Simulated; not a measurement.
# IrCe2In8, r2SCAN: a self-consistent calculation at fixed positions

Program: an electronic-structure code (development build), plane waves with its own PAW datasets. The cell is strained, with displaced atoms. It was generated, and needn't be a real material.

## Input

Lengths are in Å, energies in eV and positions fractional. Keys for the starting density, mixing and convergence are left out.

```yaml
crystal:
  lattice:
    - [4.785761, -0.15978, -0.134851]
    - [-0.15978, 4.625351, 0.043874]
    - [-0.352068, 0.114545, 12.29196]
  atoms:
    - { symbol: Ir, position: [0.985784, 0.117922, 0.489329] }
    - { symbol: Ce, position: [0.035406, 0.97444, 0.779501] }
    - { symbol: Ce, position: [0.99882, 0.06698, 0.156215] }
    - { symbol: In, position: [0.546689, 0.01296, 0.005099] }
    - { symbol: In, position: [0.011911, 0.579719, 0.957805] }
    - { symbol: In, position: [0.02589, 0.462274, 0.627783] }
    - { symbol: In, position: [0.498294, 0.97427, 0.594315] }
    - { symbol: In, position: [0.022527, 0.567218, 0.381293] }
    - { symbol: In, position: [0.526321, 0.976472, 0.388185] }
    - { symbol: In, position: [0.446894, 0.489935, 0.802682] }
    - { symbol: In, position: [0.55459, 0.444136, 0.196496] }
kpoints:
  mp_grid: { grid: [4, 4, 2], shift: [0.5, 0.5, 0.5] }
magnetization:
  spin_polarized: false
scf:
  occupations: { method: fermi_dirac }
  lower_state_search: standard
hamiltonian:
  pseudopotentials: { kind: paw }
  xc: r2scan
basis:
  ecutwfc: 500
```

## Result

- Free energy: -70023.2901 eV per cell, -6365.7536 eV per atom (its zero depends on the PAW datasets)
- Energy extrapolated to zero smearing: -70023.0755 eV per cell
- Valence electrons: 145
- k-points at the start of the run: 16
- Spin: not polarised

Electrons near each atom are the smooth valence density's integral over a sphere (radii in Å: Ir 1.40, Ce 1.40, In 1.40). The spheres may overlap, only waves up to 11 Å⁻¹ are summed, and the values aren't ionic charges.

| Atom | Electrons |
|---|---|
| Ir 1 | 16.30 |
| Ce 2 | 9.46 |
| Ce 3 | 9.38 |
| In 4 | 11.54 |
| In 5 | 11.56 |
| In 6 | 11.83 |
| In 7 | 11.60 |
| In 8 | 11.61 |
| In 9 | 11.64 |
| In 10 | 11.55 |
| In 11 | 11.52 |

Long-wave Fourier components of the smooth valence density, as its integral over the cell times exp(-iG·r), in electrons:

| h k l | d, Å | Re | Im |
|---|---|---|---|
| 0 0 1 | 12.276 | -13.1 | 2.92 |
| 0 0 2 | 6.138 | 12.4 | 2.25 |
| 1 0 0 | 4.772 | 10.4 | 0.31 |
| 0 1 0 | 4.617 | 7.22 | -6.32 |
| 1 0 -1 | 4.534 | -21.9 | -2.40 |
| 1 0 1 | 4.366 | -2.56 | 5.76 |
| 0 1 1 | 4.344 | -15.3 | 2.36 |
| 0 1 -1 | 4.299 | -7.90 | 9.92 |
| 0 0 3 | 4.092 | -3.11 | -4.11 |
| 1 0 -2 | 3.873 | 9.06 | 1.88 |
| 0 1 2 | 3.718 | 10.0 | -6.67 |
| 1 0 2 | 3.669 | 14.8 | 7.24 |
| 0 1 -2 | 3.662 | 31.9 | 4.27 |
| 1 -1 0 | 3.435 | -15.9 | 8.51 |

This state isn't known to be the ground state.
